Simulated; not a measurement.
# FeHo6Bi2, a composed functional: a self-consistent calculation at fixed positions

Program: an electronic-structure code (development build), plane waves with its own PAW datasets. The cell is strained, with displaced atoms. It was generated, and needn't be a real material.

## Input

Lengths are in Å, energies in eV and positions fractional. Keys for the starting density, mixing and convergence are left out.

```yaml
crystal:
  lattice:
    - [8.089125, -0.032438, -0.037819]
    - [-4.072654, 7.035121, 0.035456]
    - [-0.019156, 0.009677, 4.060821]
  atoms:
    - { symbol: Fe, position: [0.015329, 0.001549, 0.50601] }
    - { symbol: Ho, position: [0.227378, 0.999057, 0.002867] }
    - { symbol: Ho, position: [0.776267, 0.757874, 0.999642] }
    - { symbol: Ho, position: [0.988836, 0.225555, 0.028538] }
    - { symbol: Ho, position: [0.598792, 0.002554, 0.488288] }
    - { symbol: Ho, position: [0.397267, 0.392409, 0.50773] }
    - { symbol: Ho, position: [0.005804, 0.59888, 0.507761] }
    - { symbol: Bi, position: [0.336408, 0.657428, 0.988744] }
    - { symbol: Bi, position: [0.668523, 0.334496, 0.997298] }
kpoints:
  mp_grid: { grid: [3, 3, 5], shift: [0.0, 0.5, 0.5] }
magnetization:
  spin_polarized: false
scf:
  occupations: { method: fermi_dirac }
  lower_state_search: "off"
hamiltonian:
  pseudopotentials: { kind: paw }
  xc: { exchange: b88, correlation: pbe }
basis:
  ecutwfc: 420
```

## Result

- Free energy: -97465.2105 eV per cell, -10829.4678 eV per atom (its zero depends on the PAW datasets)
- Energy extrapolated to zero smearing: -97463.2747 eV per cell
- Valence electrons: 172
- k-points at the start of the run: 23
- Spin: not polarised

Electrons near each atom are the smooth valence density's integral over a sphere (radii in Å: Fe 1.40, Ho 1.40, Bi 1.40). The spheres may overlap, only waves up to 11 Å⁻¹ are summed, and the values aren't ionic charges.

| Atom | Electrons |
|---|---|
| Fe 1 | 15.74 |
| Ho 2 | 19.15 |
| Ho 3 | 19.09 |
| Ho 4 | 19.10 |
| Ho 5 | 18.99 |
| Ho 6 | 19.01 |
| Ho 7 | 19.01 |
| Bi 8 | 13.12 |
| Bi 9 | 13.16 |

Long-wave Fourier components of the smooth valence density, as its integral over the cell times exp(-iG·r), in electrons:

| h k l | d, Å | Re | Im |
|---|---|---|---|
| 1 -1 0 | 7.033 | 13.3 | -3.16 |
| 0 1 0 | 7.019 | 12.8 | -1.32 |
| 1 0 0 | 6.984 | 14.9 | -1.06 |
| 1 -2 0 | 4.064 | -0.55 | 3.81 |
| 0 0 1 | 4.061 | 7.32 | -1.32 |
| 2 -1 0 | 4.044 | 1.57 | -9.32 |
| 1 1 0 | 4.036 | 2.51 | 5.64 |
| 1 -1 -1 | 3.533 | 3.80 | -1.14 |
| 0 1 1 | 3.522 | 1.51 | -1.69 |
| 1 0 -1 | 3.519 | 5.19 | 4.83 |
| 2 -2 0 | 3.516 | 13.4 | -7.44 |
| 0 2 0 | 3.509 | 13.1 | -3.58 |
| 0 1 -1 | 3.508 | 7.64 | 4.16 |
| 1 0 1 | 3.502 | 8.12 | 1.62 |

This state isn't known to be the ground state.
